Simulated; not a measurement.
# Cs2O6C2, r2SCAN: a self-consistent calculation at fixed positions

Program: an electronic-structure code (development build), plane waves with its own PAW datasets. The cell is a crystal's, with a point defect. It was generated, and needn't be a real material.

## Input

Lengths are in Å, energies in eV and positions fractional. Keys for the starting density, mixing and convergence are left out.

```yaml
crystal:
  lattice:
    - [5.602876, 0.034221, -0.199975]
    - [0.030152, 5.121063, -0.205466]
    - [-0.170546, -0.198874, 4.97536]
  atoms:
    - { symbol: Cs, position: [0.994653, 0.493383, 0.600495] }
    - { symbol: Cs, position: [0.513425, 0.987254, 0.41294] }
    - { symbol: O, position: [0.015641, 0.988805, 0.001232] }
    - { symbol: C, position: [0.488639, 0.498825, 0.9959] }
    - { symbol: O, position: [0.183027, 0.025818, 0.875858] }
    - { symbol: O, position: [0.810114, 0.005412, 0.890727] }
    - { symbol: C, position: [0.67423, 0.496996, 0.107805] }
    - { symbol: O, position: [0.341061, 0.511588, 0.129595] }
    - { symbol: O, position: [0.998899, 0.996088, 0.240512] }
    - { symbol: O, position: [0.519819, 0.495226, 0.752566] }
kpoints:
  mp_grid: { grid: [3, 4, 4], shift: [0.5, 0.5, 0.5] }
magnetization:
  spin_polarized: false
scf:
  occupations: { method: fermi_dirac }
  lower_state_search: "off"
hamiltonian:
  pseudopotentials: { kind: paw }
  xc: r2scan
basis:
  ecutwfc: 500
```

## Result

- Free energy: -15265.5241 eV per cell, -1526.5524 eV per atom (its zero depends on the PAW datasets)
- Energy extrapolated to zero smearing: -15265.4830 eV per cell
- Valence electrons: 62
- k-points at the start of the run: 24
- Spin: not polarised

Electrons near each atom are the smooth valence density's integral over a sphere (radii in Å: Cs 1.40, O 0.95, C 1.06). The spheres may overlap, only waves up to 11 Å⁻¹ are summed, and the values aren't ionic charges.

| Atom | Electrons |
|---|---|
| Cs 1 | 6.75 |
| Cs 2 | 6.75 |
| O 3 | 7.18 |
| C 4 | 7.38 |
| O 5 | 6.21 |
| O 6 | 6.05 |
| C 7 | 4.38 |
| O 8 | 6.28 |
| O 9 | 6.19 |
| O 10 | 6.02 |

Long-wave Fourier components of the smooth valence density, as its integral over the cell times exp(-iG·r), in electrons:

| h k l | d, Å | Re | Im |
|---|---|---|---|
| 1 0 0 | 5.593 | 1.62 | -0.71 |
| 0 1 0 | 5.109 | 3.70 | -0.17 |
| 0 0 1 | 4.954 | 13.1 | 1.60 |
| 1 0 -1 | 3.843 | 3.83 | -1.77 |
| 1 1 0 | 3.787 | 15.8 | 0.72 |
| 1 -1 0 | 3.757 | 16.2 | 1.67 |
| 0 1 -1 | 3.707 | 2.00 | 2.43 |
| 1 0 1 | 3.587 | 0.51 | -1.62 |
| 0 1 1 | 3.423 | 4.82 | -2.64 |
| 1 1 -1 | 3.175 | 14.7 | 2.06 |
| 1 -1 1 | 3.011 | 18.6 | 0.98 |
| 1 -1 -1 | 2.977 | 13.9 | 0.34 |
| 1 1 1 | 2.866 | 17.6 | 0.47 |
| 2 0 0 | 2.796 | 9.85 | 0.21 |

This state isn't known to be the ground state.
